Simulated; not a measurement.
# Na8Cl8, r2SCAN: a self-consistent calculation at fixed positions

Program: an electronic-structure code (development build), plane waves with its own PAW datasets. The cell is a crystal's, with a point defect. It was generated, and needn't be a real material.

## Input

Lengths are in Å, energies in eV and positions fractional. Keys for the starting density, mixing and convergence are left out.

```yaml
crystal:
  lattice:
    - [-5.808322, -5.574083, -0.016532]
    - [2.997451, -0.068491, 8.67567]
    - [-5.788707, -0.003083, 5.715049]
  atoms:
    - { symbol: Na, position: [0.028787, 0.026325, 0.949095] }
    - { symbol: Na, position: [0.489952, 0.975229, 0.511454] }
    - { symbol: Cl, position: [0.980932, 0.993533, 0.51434] }
    - { symbol: Na, position: [0.031765, 0.5018, 0.236315] }
    - { symbol: Na, position: [0.492748, 0.991125, 0.012618] }
    - { symbol: Na, position: [0.49143, 0.464682, 0.76991] }
    - { symbol: Na, position: [0.004133, 0.511465, 0.770168] }
    - { symbol: Na, position: [0.492803, 0.479503, 0.263772] }
    - { symbol: Cl, position: [0.545576, 0.272897, 0.097185] }
    - { symbol: Cl, position: [0.985415, 0.220575, 0.662389] }
    - { symbol: Cl, position: [0.468274, 0.260239, 0.637322] }
    - { symbol: Cl, position: [0.48763, 0.731908, 0.374436] }
    - { symbol: Cl, position: [0.945666, 0.204967, 0.173027] }
    - { symbol: Cl, position: [0.017238, 0.755079, 0.865306] }
    - { symbol: Cl, position: [0.470822, 0.725911, 0.891305] }
    - { symbol: Na, position: [0.998949, 0.777814, 0.371369] }
kpoints:
  mp_grid: { grid: [3, 3, 4], shift: [0.0, 0.0, 0.0] }
magnetization:
  spin_polarized: false
scf:
  occupations: { method: cold, width: 0.1416 }
  lower_state_search: "off"
hamiltonian:
  pseudopotentials: { kind: paw }
  xc: r2scan
basis:
  ecutwfc: 500
```

## Result

- Free energy: -20602.2527 eV per cell, -1287.6408 eV per atom (its zero depends on the PAW datasets)
- Energy extrapolated to zero smearing: -20602.2527 eV per cell
- Valence electrons: 128
- k-points at the start of the run: 19
- Spin: not polarised

Electrons near each atom are the smooth valence density's integral over a sphere (radii in Å: Na 1.40, Cl 1.28). The spheres may overlap, only waves up to 11 Å⁻¹ are summed, and the values aren't ionic charges.

| Atom | Electrons |
|---|---|
| Na 1 | 8.36 |
| Na 2 | 8.28 |
| Cl 3 | 6.22 |
| Na 4 | 8.27 |
| Na 5 | 8.18 |
| Na 6 | 8.23 |
| Na 7 | 8.30 |
| Na 8 | 8.23 |
| Cl 9 | 6.24 |
| Cl 10 | 6.25 |
| Cl 11 | 6.27 |
| Cl 12 | 6.23 |
| Cl 13 | 6.25 |
| Cl 14 | 6.24 |
| Cl 15 | 6.24 |
| Na 16 | 8.18 |

Long-wave Fourier components of the smooth valence density, as its integral over the cell times exp(-iG·r), in electrons:

| h k l | d, Å | Re | Im |
|---|---|---|---|
| 1 0 1 | 6.960 | 2.92 | 1.47 |
| 0 1 1 | 6.894 | 1.02 | -2.00 |
| 0 1 0 | 6.713 | -0.22 | 0.26 |
| 1 -1 0 | 6.608 | 0.13 | -0.88 |
| 1 0 0 | 5.605 | -0.16 | -3.26 |
| 0 0 1 | 5.253 | 3.37 | 2.09 |
| 1 1 1 | 5.230 | 4.12 | -3.55 |
| 1 -1 1 | 4.513 | -0.45 | 2.76 |
| 0 2 1 | 4.462 | 5.63 | -3.69 |
| 1 -2 0 | 4.139 | -3.44 | 7.84 |
| 1 1 2 | 4.067 | -5.34 | 2.08 |
| 2 -1 1 | 3.891 | 1.24 | 0.33 |
| 1 -2 -1 | 3.856 | 13.5 | -4.23 |
| 2 0 1 | 3.815 | -1.04 | -3.84 |

This state isn't known to be the ground state.
